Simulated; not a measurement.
# Sc4Si8Rh4, r2SCAN: a self-consistent calculation at fixed positions

Program: an electronic-structure code (development build), plane waves with its own PAW datasets. The cell is disordered. It was generated, and needn't be a real material.

## Input

Lengths are in Å, energies in eV and positions fractional. Keys for the starting density, mixing and convergence are left out.

```yaml
crystal:
  lattice:
    - [6.146066, 0.676173, -0.102089]
    - [-0.25299, 6.13402, -1.848156]
    - [-0.401553, -0.412561, 6.72361]
  atoms:
    - { symbol: Sc, position: [0.216453, 0.736373, 0.31006] }
    - { symbol: Sc, position: [0.925647, 0.007174, 0.142062] }
    - { symbol: Sc, position: [0.742389, 0.68065, 0.271857] }
    - { symbol: Sc, position: [0.027632, 0.435355, 0.929508] }
    - { symbol: Si, position: [0.140119, 0.585355, 0.594865] }
    - { symbol: Si, position: [0.024484, 0.251138, 0.524514] }
    - { symbol: Si, position: [0.223855, 0.76815, 0.926395] }
    - { symbol: Si, position: [0.673636, 0.339612, 0.723405] }
    - { symbol: Rh, position: [0.605674, 0.735564, 0.89329] }
    - { symbol: Rh, position: [0.506973, 0.508572, 0.488691] }
    - { symbol: Rh, position: [0.424411, 0.118085, 0.458231] }
    - { symbol: Rh, position: [0.124445, 0.998108, 0.714917] }
    - { symbol: Si, position: [0.710941, 0.276605, 0.026962] }
    - { symbol: Si, position: [0.511172, 0.041924, 0.77643] }
    - { symbol: Si, position: [0.322369, 0.10942, 0.104285] }
    - { symbol: Si, position: [0.42941, 0.454177, 0.968397] }
kpoints:
  mp_grid: { grid: [3, 3, 3], shift: [0.0, 0.0, 0.5] }
magnetization:
  spin_polarized: false
scf:
  occupations: { method: fermi_dirac }
  lower_state_search: "off"
hamiltonian:
  pseudopotentials: { kind: paw }
  xc: r2scan
basis:
  ecutwfc: 500
```

## Result

- Free energy: -39333.8842 eV per cell, -2458.3678 eV per atom (its zero depends on the PAW datasets)
- Energy extrapolated to zero smearing: -39333.7318 eV per cell
- Valence electrons: 144
- k-points at the start of the run: 14
- Spin: not polarised

Electrons near each atom are the smooth valence density's integral over a sphere (radii in Å: Sc 1.40, Si 1.40, Rh 1.40). The spheres may overlap, only waves up to 11 Å⁻¹ are summed, and the values aren't ionic charges.

| Atom | Electrons |
|---|---|
| Sc 1 | 9.89 |
| Sc 2 | 9.96 |
| Sc 3 | 9.69 |
| Sc 4 | 10.14 |
| Si 5 | 3.95 |
| Si 6 | 3.75 |
| Si 7 | 4.35 |
| Si 8 | 4.35 |
| Rh 9 | 16.68 |
| Rh 10 | 16.51 |
| Rh 11 | 16.60 |
| Rh 12 | 16.59 |
| Si 13 | 4.32 |
| Si 14 | 4.05 |
| Si 15 | 3.64 |
| Si 16 | 4.26 |

Long-wave Fourier components of the smooth valence density, as its integral over the cell times exp(-iG·r), in electrons:

| h k l | d, Å | Re | Im |
|---|---|---|---|
| 0 0 1 | 6.326 | -5.94 | 5.54 |
| 1 0 0 | 6.157 | -14.2 | -8.72 |
| 0 1 0 | 6.016 | 3.68 | 12.0 |
| 0 1 -1 | 5.362 | -5.51 | 7.87 |
| 1 0 -1 | 4.556 | 13.8 | 14.6 |
| 1 1 0 | 4.402 | 6.59 | -17.2 |
| 1 0 1 | 4.281 | 25.4 | 17.8 |
| 1 1 -1 | 4.243 | -25.4 | -7.35 |
| 1 -1 0 | 4.210 | 20.5 | -10.4 |
| 1 -1 1 | 3.870 | -5.86 | 25.5 |
| 0 1 1 | 3.767 | 4.65 | 14.2 |
| 0 1 -2 | 3.299 | -5.21 | -1.11 |
| 1 -1 -1 | 3.226 | -0.87 | 18.2 |
| 1 1 1 | 3.200 | 6.08 | -6.93 |

This state isn't known to be the ground state.
